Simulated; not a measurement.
# Se2Cr, HSE06: a self-consistent calculation at fixed positions

Program: an electronic-structure code (development build), plane waves with its own PAW datasets. The cell is strained, with displaced atoms. It was generated, and needn't be a real material.

## Input

Lengths are in Å, energies in eV and positions fractional. Keys for the starting density, mixing and convergence are left out.

```yaml
crystal:
  lattice:
    - [3.067919, 1.79265, 5.5e-05]
    - [3.067976, -1.792747, 0.000237]
    - [1.036939, 0.000559, -11.363734]
  atoms:
    - { symbol: Se, position: [0.176293, 0.31568, 0.096694] }
    - { symbol: Se, position: [0.63996, 0.685177, 0.883385] }
    - { symbol: Cr, position: [0.887173, 0.13474, 0.99351], spin: 3.0 }
kpoints:
  mp_grid: { grid: [6, 6, 2], shift: [0, 0, 0] }
magnetization:
  spin_polarized: true
scf:
  occupations: { method: gaussian, width: 0.043 }
  lower_state_search: full
hamiltonian:
  pseudopotentials: { kind: paw }
  xc: hse06
basis:
  ecutwfc: 420
```

## Result

- Free energy: -14316.6493 eV per cell, -4772.2164 eV per atom (its zero depends on the PAW datasets)
- Energy extrapolated to zero smearing: -14316.6493 eV per cell
- Valence electrons: 46
- k-points at the start of the run: 40
- Spin: collinear
- Total spin moment of the cell: about 2.0 μB

Electrons near each atom are the smooth valence density's integral over a sphere (radii in Å: Se 1.40, Cr 1.40). The spheres may overlap, only waves up to 11 Å⁻¹ are summed, and the values aren't ionic charges. The spin moments are the program's own, from other spheres that don't overlap.

| Atom | Electrons | Spin moment, μB |
|---|---|---|
| Se 1 | 15.56 | -0.15 |
| Se 2 | 15.32 | -0.18 |
| Cr 3 | 14.41 | 2.17 |

Long-wave Fourier components of the smooth valence density, as its integral over the cell times exp(-iG·r), in electrons:

| h k l | d, Å | Re | Im |
|---|---|---|---|
| 0 0 1 | 11.364 | 37.7 | 2.08 |
| 0 0 2 | 5.682 | 18.6 | 1.82 |
| 0 0 3 | 3.788 | 0.30 | -0.65 |
| 0 1 0 | 3.092 | -2.55 | -7.21 |
| 1 0 0 | 3.092 | 5.16 | 4.86 |
| 1 1 0 | 3.055 | -6.59 | -11.8 |
| 1 1 1 | 3.020 | 2.90 | -5.78 |
| 1 0 1 | 3.019 | -5.49 | -2.79 |
| 0 1 1 | 3.019 | -12.8 | -8.04 |
| 0 1 -1 | 2.950 | 11.3 | -7.61 |
| 1 0 -1 | 2.950 | 17.2 | 11.4 |
| 1 1 -1 | 2.885 | -9.30 | -12.0 |
| 0 0 4 | 2.841 | -9.21 | -3.17 |
| 1 1 2 | 2.799 | 13.5 | 3.27 |

This state isn't known to be the ground state.
